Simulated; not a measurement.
# Rb, PBE: a self-consistent calculation at fixed positions

Program: an electronic-structure code (development build), plane waves with its own PAW datasets. The system is an isolated atom, molecule or cluster in a periodic box.

## Input

Lengths are in Å, energies in eV and positions fractional. Keys for the starting density, mixing and convergence are left out.

```yaml
crystal:
  lattice:
    - [9.177887, 0.0, 0.0]
    - [0.0, 9.256651, 0.0]
    - [0.0, 0.0, 7.12161]
  atoms:
    - { symbol: Rb, position: [0.012374, 0.238156, 0.382626] }
kpoints:
  mp_grid: { grid: [1, 1, 1], shift: [0.0, 0.0, 0.0] }
magnetization:
  spin_polarized: false
scf:
  occupations: { method: fermi_dirac }
  lower_state_search: "off"
hamiltonian:
  pseudopotentials: { kind: paw }
  xc: pbe
basis:
  ecutwfc: 420
```

## Result

- Free energy: -3266.9447 eV per cell, -3266.9447 eV per atom (its zero depends on the PAW datasets)
- Energy extrapolated to zero smearing: -3266.8753 eV per cell
- Valence electrons: 9
- k-points at the start of the run: 1
- Spin: not polarised

Electrons near each atom are the smooth valence density's integral over a sphere (radii in Å: Rb 1.40). The spheres may overlap, only waves up to 11 Å⁻¹ are summed, and the values aren't ionic charges.

| Atom | Electrons |
|---|---|
| Rb 1 | 7.41 |

Long-wave Fourier components of the smooth valence density, as its integral over the cell times exp(-iG·r), in electrons:

| h k l | d, Å | Re | Im |
|---|---|---|---|
| 0 1 0 | 9.257 | 0.59 | -7.91 |
| 1 0 0 | 9.178 | 7.89 | -0.61 |
| 0 0 1 | 7.122 | -5.38 | -4.88 |
| 1 1 0 | 6.517 | -0.02 | -7.18 |
| 1 -1 0 | 6.517 | 1.09 | 7.10 |
| 0 1 1 | 5.644 | -4.87 | 4.62 |
| 0 1 -1 | 5.644 | 4.13 | 5.29 |
| 1 0 1 | 5.626 | -5.30 | -4.11 |
| 1 0 -1 | 5.626 | -4.60 | 4.88 |
| 1 1 1 | 4.808 | -4.17 | 4.62 |
| 1 1 -1 | 4.808 | 4.20 | 4.59 |
| 1 -1 1 | 4.808 | 3.44 | -5.19 |
| 1 -1 -1 | 4.808 | -4.84 | -3.92 |
| 0 2 0 | 4.628 | -6.09 | -0.91 |

This state isn't known to be the ground state.
